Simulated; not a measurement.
# Te4CdAl2, r2SCAN: a self-consistent calculation at fixed positions

Program: an electronic-structure code (development build), plane waves with its own PAW datasets. The cell is a slab in vacuum. It was generated, and needn't be a real material.

## Input

Lengths are in Å, energies in eV and positions fractional. Keys for the starting density, mixing and convergence are left out.

```yaml
crystal:
  lattice:
    - [7.33027, 0.0, 0.0]
    - [2.320743, 5.406121, 0.0]
    - [0.0, 0.0, 21.09558069]
  atoms:
    - { symbol: Te, position: [0.994209, 0.256473, 0.51714658] }
    - { symbol: Te, position: [0.41133, 0.528903, 0.44646691] }
    - { symbol: Te, position: [0.805942, 0.889689, 0.40292799] }
    - { symbol: Te, position: [0.623641, 0.967726, 0.59707201] }
    - { symbol: Cd, position: [0.103793, 0.922022, 0.42091453] }
    - { symbol: Al, position: [0.723915, 0.59933, 0.48880161] }
    - { symbol: Al, position: [0.291158, 0.359715, 0.55436932] }
kpoints:
  mp_grid: { grid: [3, 4, 1], shift: [0.0, 0.5, 0.0] }
magnetization:
  spin_polarized: false
scf:
  occupations: { method: fermi_dirac }
  lower_state_search: "off"
hamiltonian:
  pseudopotentials: { kind: paw }
  xc: r2scan
efield:
  axis: 3
  dipole_correction: true
  amplitude: 0.072
basis:
  ecutwfc: 500
```

## Result

- Free energy: -37326.8441 eV per cell, -5332.4063 eV per atom (its zero depends on the PAW datasets)
- Energy extrapolated to zero smearing: -37326.8272 eV per cell
- Valence electrons: 90
- k-points at the start of the run: 6
- Spin: not polarised

Electrons near each atom are the smooth valence density's integral over a sphere (radii in Å: Te 1.40, Cd 1.40, Al 1.40). The spheres may overlap, only waves up to 11 Å⁻¹ are summed, and the values aren't ionic charges.

| Atom | Electrons |
|---|---|
| Te 1 | 14.36 |
| Te 2 | 14.21 |
| Te 3 | 14.35 |
| Te 4 | 14.02 |
| Cd 5 | 19.08 |
| Al 6 | 2.15 |
| Al 7 | 1.76 |

Long-wave Fourier components of the smooth valence density, as the integral over the cell of the density times exp(-iG·r), in electrons:

| h k l | d, Å | Re | Im |
|---|---|---|---|
| 0 0 1 | 21.096 | -79.5 | -12.2 |
| 0 0 2 | 10.548 | 52.2 | 21.1 |
| 0 0 3 | 7.032 | -18.5 | -24.5 |
| 1 0 0 | 6.736 | 10.4 | 5.62 |
| 1 0 1 | 6.417 | -15.1 | -13.2 |
| 1 0 -1 | 6.417 | -5.19 | 6.98 |
| 1 0 2 | 5.677 | 18.6 | 12.6 |
| 1 0 -2 | 5.677 | 0.38 | -18.3 |
| 0 1 0 | 5.406 | 22.7 | 8.25 |
| 1 1 0 | 5.377 | 11.9 | 8.49 |
| 0 0 4 | 5.274 | -10.2 | 22.0 |
| 0 1 1 | 5.237 | -7.49 | -6.71 |
| 0 1 -1 | 5.237 | -27.2 | -3.67 |
| 1 1 1 | 5.210 | -7.63 | -21.0 |

This state isn't known to be the ground state.
